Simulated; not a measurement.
# Sc6RhTe2, r2SCAN: a self-consistent calculation at fixed positions

Program: an electronic-structure code (development build), plane waves with its own PAW datasets. The cell is strained, with displaced atoms. It was generated, and needn't be a real material.

## Input

Lengths are in Å, energies in eV and positions fractional. Keys for the starting density, mixing and convergence are left out.

```yaml
crystal:
  lattice:
    - [3.87948, 6.724873, -0.036609]
    - [-4.032589, 6.81327, -0.021927]
    - [-0.007301, -0.016806, 3.84089]
  atoms:
    - { symbol: Sc, position: [0.200857, 0.736774, 0.962084] }
    - { symbol: Sc, position: [0.74203, 0.030929, 0.058904] }
    - { symbol: Sc, position: [0.024309, 0.250739, 0.024014] }
    - { symbol: Sc, position: [0.57614, 0.426429, 0.519151] }
    - { symbol: Sc, position: [0.359488, 0.023669, 0.510446] }
    - { symbol: Sc, position: [0.99713, 0.650809, 0.449135] }
    - { symbol: Rh, position: [0.011819, 0.017603, 0.562504] }
    - { symbol: Te, position: [0.30163, 0.371129, 0.986438] }
    - { symbol: Te, position: [0.610194, 0.714667, 0.978881] }
kpoints:
  mp_grid: { grid: [3, 3, 5], shift: [0.5, 0.5, 0.0] }
magnetization:
  spin_polarized: false
scf:
  occupations: { method: methfessel_paxton, width: 0.2091 }
  lower_state_search: "off"
hamiltonian:
  pseudopotentials: { kind: paw }
  xc: r2scan
basis:
  ecutwfc: 500
```

## Result

- Free energy: -33254.1822 eV per cell, -3694.9091 eV per atom (its zero depends on the PAW datasets)
- Energy extrapolated to zero smearing: -33254.1827 eV per cell
- Valence electrons: 115
- k-points at the start of the run: 23
- Spin: not polarised

Electrons near each atom are the smooth valence density's integral over a sphere (radii in Å: Sc 1.40, Rh 1.40, Te 1.40). The spheres may overlap, only waves up to 11 Å⁻¹ are summed, and the values aren't ionic charges.

| Atom | Electrons |
|---|---|
| Sc 1 | 9.81 |
| Sc 2 | 9.45 |
| Sc 3 | 9.58 |
| Sc 4 | 9.39 |
| Sc 5 | 9.51 |
| Sc 6 | 9.55 |
| Rh 7 | 16.40 |
| Te 8 | 14.38 |
| Te 9 | 14.23 |

Long-wave Fourier components of the smooth valence density, as its integral over the cell times exp(-iG·r), in electrons:

| h k l | d, Å | Re | Im |
|---|---|---|---|
| 0 1 0 | 6.898 | 6.51 | 2.11 |
| 1 1 0 | 6.768 | 7.82 | 1.88 |
| 1 0 0 | 6.764 | 7.07 | -9.41 |
| 1 2 0 | 3.958 | 10.3 | -9.34 |
| 1 -1 0 | 3.955 | 20.4 | 6.56 |
| 2 1 0 | 3.882 | 17.4 | 7.97 |
| 0 0 1 | 3.841 | 10.2 | 4.39 |
| 0 2 0 | 3.449 | 2.68 | -3.52 |
| 2 2 0 | 3.384 | -3.83 | 4.70 |
| 2 0 0 | 3.382 | 8.81 | -11.2 |
| 0 1 -1 | 3.357 | -10.2 | -0.81 |
| 0 1 1 | 3.354 | -12.4 | 3.23 |
| 1 1 -1 | 3.353 | -15.9 | -2.83 |
| 1 0 -1 | 3.351 | -13.7 | -0.92 |

This state isn't known to be the ground state.
